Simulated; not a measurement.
# Sm4Tl2, PBE: a self-consistent calculation at fixed positions

Program: an electronic-structure code (development build), plane waves with its own PAW datasets. The cell is strained, with displaced atoms. It was generated, and needn't be a real material.

## Input

Lengths are in Å, energies in eV and positions fractional. Keys for the starting density, mixing and convergence are left out.

```yaml
crystal:
  lattice:
    - [5.40155, 0.069517, -0.01042]
    - [-2.640571, 4.608864, 0.030972]
    - [-0.012982, 0.037061, 6.708617]
  atoms:
    - { symbol: Sm, position: [0.351683, 0.680153, 0.7457], spin: 5.0 }
    - { symbol: Sm, position: [0.681977, 0.375223, 0.241981], spin: 5.0 }
    - { symbol: Tl, position: [0.327766, 0.642019, 0.221246] }
    - { symbol: Tl, position: [0.675519, 0.326706, 0.704092] }
    - { symbol: Sm, position: [0.021174, 0.010039, 0.976002], spin: 5.0 }
    - { symbol: Sm, position: [0.00336, 0.985184, 0.477927], spin: 5.0 }
kpoints:
  mp_grid: { grid: [4, 4, 3], shift: [0.0, 0.0, 0.0] }
magnetization:
  spin_polarized: true
scf:
  occupations: { method: gaussian, width: 0.0128 }
hamiltonian:
  pseudopotentials: { kind: paw }
  xc: pbe
basis:
  ecutwfc: 420
```

## Result

- Free energy: -55867.3027 eV per cell, -9311.2171 eV per atom (its zero depends on the PAW datasets)
- Energy extrapolated to zero smearing: -55867.3014 eV per cell
- Valence electrons: 90
- k-points at the start of the run: 26
- Spin: collinear
- Total spin moment of the cell: about 24.4 μB

Electrons near each atom are the smooth valence density's integral over a sphere (radii in Å: Sm 1.40, Tl 1.40). The spheres may overlap, only waves up to 11 Å⁻¹ are summed, and the values aren't ionic charges. The spin moments are the program's own, from other spheres that don't overlap.

| Atom | Electrons | Spin moment, μB |
|---|---|---|
| Sm 1 | 13.85 | 5.67 |
| Sm 2 | 13.87 | 5.64 |
| Tl 3 | 11.49 | 0.00 |
| Tl 4 | 11.49 | -0.01 |
| Sm 5 | 13.83 | 5.88 |
| Sm 6 | 13.83 | 5.84 |

Long-wave Fourier components of the smooth valence density, as its integral over the cell times exp(-iG·r), in electrons:

| h k l | d, Å | Re | Im |
|---|---|---|---|
| 0 0 1 | 6.708 | -0.90 | -0.11 |
| 1 0 0 | 4.721 | 2.70 | -0.46 |
| 0 1 0 | 4.642 | -0.46 | 1.70 |
| 1 -1 0 | 4.616 | 4.40 | -1.84 |
| 1 0 1 | 3.865 | 3.67 | -5.65 |
| 1 0 -1 | 3.857 | -3.22 | -2.48 |
| 0 1 1 | 3.837 | -2.95 | 5.79 |
| 1 -1 -1 | 3.819 | 5.57 | 5.84 |
| 0 1 -1 | 3.798 | 2.77 | -3.53 |
| 1 -1 1 | 3.787 | -3.96 | 0.45 |
| 0 0 2 | 3.354 | -14.5 | -3.00 |
| 1 0 2 | 2.737 | 30.0 | 6.14 |
| 0 1 2 | 2.733 | 28.6 | 6.89 |
| 1 0 -2 | 2.732 | 26.3 | -9.13 |

This state isn't known to be the ground state. An open f shell has many self-consistent states, and a run often ends in a higher one.
